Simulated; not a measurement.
# KAs4O6Br, PBE: a self-consistent calculation at fixed positions

Program: an electronic-structure code (development build), plane waves with its own PAW datasets. The cell is strained, with displaced atoms. It was generated, and needn't be a real material.

## Input

Lengths are in Å, energies in eV and positions fractional. Keys for the starting density, mixing and convergence are left out.

```yaml
crystal:
  lattice:
    - [5.376729, -0.213927, -0.036337]
    - [-2.873631, 4.632453, -0.015862]
    - [-0.061897, -0.066937, 9.223989]
  atoms:
    - { symbol: K, position: [0.013319, 0.997355, 0.493765] }
    - { symbol: As, position: [0.332453, 0.665935, 0.204869] }
    - { symbol: As, position: [0.683731, 0.343933, 0.206531] }
    - { symbol: As, position: [0.339275, 0.662249, 0.785419] }
    - { symbol: As, position: [0.659116, 0.320405, 0.797664] }
    - { symbol: O, position: [0.49167, 0.996784, 0.324911] }
    - { symbol: O, position: [0.512189, 0.508833, 0.321215] }
    - { symbol: O, position: [0.008091, 0.501743, 0.3126] }
    - { symbol: O, position: [0.98179, 0.490448, 0.682182] }
    - { symbol: O, position: [0.504031, 0.500975, 0.6757] }
    - { symbol: O, position: [0.497144, 8.3e-05, 0.681166] }
    - { symbol: Br, position: [0.005334, 0.996189, 0.001425] }
kpoints:
  mp_grid: { grid: [4, 4, 2], shift: [0.0, 0.0, 0.0] }
magnetization:
  spin_polarized: false
scf:
  occupations: { method: fermi_dirac }
  lower_state_search: "off"
hamiltonian:
  pseudopotentials: { kind: paw }
  xc: pbe
basis:
  ecutwfc: 420
```

## Result

- Free energy: -27150.2950 eV per cell, -2262.5246 eV per atom (its zero depends on the PAW datasets)
- Energy extrapolated to zero smearing: -27150.2950 eV per cell
- Valence electrons: 112
- k-points at the start of the run: 20
- Spin: not polarised

Electrons near each atom are the smooth valence density's integral over a sphere (radii in Å: K 1.40, As 1.40, O 0.95, Br 1.40). The spheres may overlap, only waves up to 11 Å⁻¹ are summed, and the values aren't ionic charges.

| Atom | Electrons |
|---|---|
| K 1 | 7.79 |
| As 2 | 14.78 |
| As 3 | 14.77 |
| As 4 | 14.79 |
| As 5 | 14.78 |
| O 6 | 5.67 |
| O 7 | 5.63 |
| O 8 | 5.84 |
| O 9 | 5.74 |
| O 10 | 5.65 |
| O 11 | 5.77 |
| Br 12 | 6.03 |

Long-wave Fourier components of the smooth valence density, as its integral over the cell times exp(-iG·r), in electrons:

| h k l | d, Å | Re | Im |
|---|---|---|---|
| 0 0 1 | 9.223 | -1.70 | -0.30 |
| 1 -1 0 | 4.784 | -23.6 | -0.70 |
| 0 0 2 | 4.611 | -50.0 | -0.42 |
| 0 1 0 | 4.514 | -23.4 | 0.18 |
| 1 0 0 | 4.456 | -23.0 | 0.27 |
| 1 -1 -1 | 4.254 | -3.96 | -0.12 |
| 1 -1 1 | 4.239 | -4.37 | 0.53 |
| 0 1 -1 | 4.080 | -5.39 | -1.79 |
| 1 0 -1 | 4.043 | -3.19 | 3.24 |
| 0 1 1 | 4.030 | -2.68 | 0.25 |
| 1 0 1 | 3.981 | -3.04 | -1.45 |
| 1 -1 -2 | 3.328 | 32.3 | -2.53 |
| 1 -1 2 | 3.312 | 34.1 | -0.80 |
| 0 1 -2 | 3.251 | 31.4 | -2.24 |

This state isn't known to be the ground state.
